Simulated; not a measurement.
# Co4P4S4, r2SCAN: a self-consistent calculation at fixed positions

Program: an electronic-structure code (development build), plane waves with its own PAW datasets. The cell is a known structure type with other elements put in, at an estimated volume. It was generated, and needn't be a real material.

## Input

Lengths are in Å, energies in eV and positions fractional. Keys for the starting density, mixing and convergence are left out.

```yaml
crystal:
  lattice:
    - [5.41827201, 0.0, 0.0]
    - [0.0, 5.41827201, 0.0]
    - [0.0, 0.0, 5.41827201]
  atoms:
    - { symbol: Co, position: [0.99, 0.006, 0.011] }
    - { symbol: Co, position: [0.01, 0.994, 0.511] }
    - { symbol: Co, position: [0.51, 0.006, 0.511] }
    - { symbol: Co, position: [0.49, 0.994, 0.011] }
    - { symbol: P, position: [0.38, 0.381, 0.383] }
    - { symbol: P, position: [0.62, 0.619, 0.883] }
    - { symbol: P, position: [0.12, 0.381, 0.883] }
    - { symbol: P, position: [0.88, 0.619, 0.383] }
    - { symbol: S, position: [0.62, 0.38, 0.618] }
    - { symbol: S, position: [0.38, 0.62, 0.118] }
    - { symbol: S, position: [0.88, 0.38, 0.118] }
    - { symbol: S, position: [0.12, 0.62, 0.618] }
kpoints:
  mp_grid: { grid: [4, 4, 4], shift: [0.0, 0.0, 0.0] }
magnetization:
  spin_polarized: false
scf:
  occupations: { method: fermi_dirac }
  lower_state_search: "off"
hamiltonian:
  pseudopotentials: { kind: paw }
  xc: r2scan
basis:
  ecutwfc: 500
```

## Result

- Free energy: -27167.7928 eV per cell, -2263.9827 eV per atom (its zero depends on the PAW datasets)
- Energy extrapolated to zero smearing: -27167.6145 eV per cell
- Valence electrons: 112
- k-points at the start of the run: 27
- Spin: not polarised

Electrons near each atom are the smooth valence density's integral over a sphere (radii in Å: Co 1.39, P 1.39, S 1.32). The spheres may overlap, only waves up to 11 Å⁻¹ are summed, and the values aren't ionic charges.

| Atom | Electrons |
|---|---|
| Co 1 | 16.71 |
| Co 2 | 16.71 |
| Co 3 | 16.71 |
| Co 4 | 16.71 |
| P 5 | 5.96 |
| P 6 | 5.96 |
| P 7 | 5.96 |
| P 8 | 5.96 |
| S 9 | 6.42 |
| S 10 | 6.42 |
| S 11 | 6.42 |
| S 12 | 6.42 |

Long-wave Fourier components of the smooth valence density, as the integral over the cell of the density times exp(-iG·r), in electrons:

| h k l | d, Å | Re | Im |
|---|---|---|---|
| 0 1 0 | 5.418 | 37.6 | 0.00 |
| 1 1 0 | 3.831 | 1.77 | 0.00 |
| 1 -1 0 | 3.831 | -1.77 | 0.00 |
| 1 1 1 | 3.128 | -1.26 | -9.13 |
| 1 1 -1 | 3.128 | 1.26 | -9.13 |
| 1 -1 1 | 3.128 | 1.26 | 9.13 |
| 1 -1 -1 | 3.128 | -1.26 | 9.13 |
| 0 0 2 | 2.709 | 48.6 | -9.56 |
| 0 2 0 | 2.709 | 48.6 | 0.00 |
| 2 0 0 | 2.709 | 48.3 | 0.00 |
| 0 1 2 | 2.423 | 43.1 | -4.10 |
| 0 1 -2 | 2.423 | 43.1 | 4.10 |
| 1 2 0 | 2.423 | -1.64 | 0.00 |
| 1 -2 0 | 2.423 | 1.64 | 0.00 |

This state isn't known to be the ground state. Spin polarisation was switched off, and a magnetic state may lie much lower.
